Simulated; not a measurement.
# AuSe, PBE with spin-orbit coupling: a self-consistent calculation at fixed positions

Program: an electronic-structure code (development build), plane waves with its own PAW datasets. The cell is a known structure type with other elements put in, at an estimated volume. It was generated, and needn't be a real material.

## Input

Lengths are in Å, energies in eV and positions fractional. Keys for the starting density, mixing and convergence are left out.

```yaml
crystal:
  lattice:
    - [0.0, 2.617983, 2.617983]
    - [2.617983, 0.0, 2.617983]
    - [2.617983, 2.617983, 0.0]
  atoms:
    - { symbol: Au, position: [0.0, 0.0, 0.0] }
    - { symbol: Se, position: [0.5, 0.5, 0.5] }
kpoints:
  mp_grid: { grid: [6, 6, 6], shift: [0.0, 0.0, 0.0] }
magnetization:
  noncollinear: true
  spin_orbit: true
scf:
  occupations: { method: fermi_dirac, width: 0.0137 }
hamiltonian:
  pseudopotentials: { kind: paw_fr }
  xc: pbe
basis:
  ecutwfc: 420
```

## Result

- Free energy: -18655.5822 eV per cell, -9327.7911 eV per atom (its zero depends on the PAW datasets)
- Energy extrapolated to zero smearing: -18655.5805 eV per cell
- Valence electrons: 35
- k-points at the start of the run: 16
- Spin: spinor wavefunctions, with every site's spin moment under 0.01 μB

Electrons near each atom are the smooth valence density's integral over a sphere (radii in Å: Au 1.40, Se 1.40). The spheres may overlap, only waves up to 11 Å⁻¹ are summed, and the values aren't ionic charges.

| Atom | Electrons |
|---|---|
| Au 1 | 18.01 |
| Se 2 | 15.28 |

Long-wave Fourier components of the smooth valence density, as the integral over the cell of the density times exp(-iG·r), in electrons:

| h k l | d, Å | Re | Im |
|---|---|---|---|
| 0 0 1 | 3.023 | 0.87 | 0.00 |
| 0 1 0 | 3.023 | 0.87 | 0.00 |
| 1 0 0 | 3.023 | 0.87 | 0.00 |
| 1 1 1 | 3.023 | 0.87 | 0.00 |
| 0 1 1 | 2.618 | 20.1 | 0.00 |
| 1 0 1 | 2.618 | 20.1 | 0.00 |
| 1 1 0 | 2.618 | 20.1 | 0.00 |
| 1 2 1 | 1.851 | 13.3 | 0.00 |
| 2 1 1 | 1.851 | 13.3 | 0.00 |
| 0 1 -1 | 1.851 | 13.3 | 0.00 |
| 1 0 -1 | 1.851 | 13.3 | 0.00 |
| 1 1 2 | 1.851 | 13.3 | 0.00 |
| 1 -1 0 | 1.851 | 13.3 | 0.00 |
| 0 1 2 | 1.579 | -1.68 | 0.00 |

This state isn't known to be the ground state.
